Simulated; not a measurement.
# Bi4Ce2Au2, a composed functional: a self-consistent calculation at fixed positions

Program: an electronic-structure code (development build), plane waves with its own PAW datasets. The cell is a known structure type with other elements put in, then strained and with its atoms displaced. It was generated, and needn't be a real material.

## Input

Lengths are in Å, energies in eV and positions fractional. Keys for the starting density, mixing and convergence are left out.

```yaml
crystal:
  lattice:
    - [4.553076, 0.003774, -0.011846]
    - [0.003774, 4.542691, 0.013281]
    - [-0.025379, 0.028453, 9.79677]
  atoms:
    - { symbol: Bi, position: [0.241703, 0.226005, 0.820801] }
    - { symbol: Bi, position: [0.72759, 0.736203, 0.181841] }
    - { symbol: Ce, position: [0.739531, 0.759777, 0.756063] }
    - { symbol: Ce, position: [0.250655, 0.250564, 0.241121] }
    - { symbol: Bi, position: [0.743964, 0.261794, 0.492562] }
    - { symbol: Bi, position: [0.284274, 0.758188, 0.49498] }
    - { symbol: Au, position: [0.742582, 0.267429, 0.99439] }
    - { symbol: Au, position: [0.245545, 0.756733, 0.002523] }
kpoints:
  mp_grid: { grid: [4, 4, 2], shift: [0.5, 0.5, 0.0] }
magnetization:
  spin_polarized: false
scf:
  occupations: { method: fermi_dirac }
  lower_state_search: "off"
hamiltonian:
  pseudopotentials: { kind: paw }
  xc: { exchange: { rpbe: 0.8, slater: 0.2 }, correlation: pbe }
basis:
  ecutwfc: 420
```

## Result

- Free energy: -88552.6448 eV per cell, -11069.0806 eV per atom (its zero depends on the PAW datasets)
- Energy extrapolated to zero smearing: -88552.4408 eV per cell
- Valence electrons: 122
- k-points at the start of the run: 16
- Spin: not polarised

Electrons near each atom are the smooth valence density's integral over a sphere (radii in Å: Bi 1.40, Ce 1.40, Au 1.40). The spheres may overlap, only waves up to 11 Å⁻¹ are summed, and the values aren't ionic charges.

| Atom | Electrons |
|---|---|
| Bi 1 | 13.00 |
| Bi 2 | 12.99 |
| Ce 3 | 9.35 |
| Ce 4 | 9.37 |
| Bi 5 | 12.92 |
| Bi 6 | 12.93 |
| Au 7 | 17.93 |
| Au 8 | 17.94 |

Long-wave Fourier components of the smooth valence density, as its integral over the cell times exp(-iG·r), in electrons:

| h k l | d, Å | Re | Im |
|---|---|---|---|
| 0 0 1 | 9.796 | 21.0 | -0.84 |
| 0 0 2 | 4.898 | 23.4 | 2.36 |
| 1 0 0 | 4.553 | -4.58 | 0.11 |
| 0 1 0 | 4.543 | -0.12 | 0.15 |
| 1 0 -1 | 4.137 | -2.33 | -2.00 |
| 0 1 1 | 4.130 | 4.99 | 2.47 |
| 1 0 1 | 4.121 | 6.25 | 0.90 |
| 0 1 -1 | 4.112 | -5.85 | -2.81 |
| 1 0 -2 | 3.344 | -12.3 | -1.11 |
| 0 1 2 | 3.341 | 12.2 | 1.34 |
| 1 0 2 | 3.326 | 9.23 | 1.04 |
| 0 1 -2 | 3.321 | -15.5 | -1.61 |
| 0 0 3 | 3.265 | -10.1 | -0.89 |
| 1 1 0 | 3.219 | 14.9 | -7.11 |

This state isn't known to be the ground state.
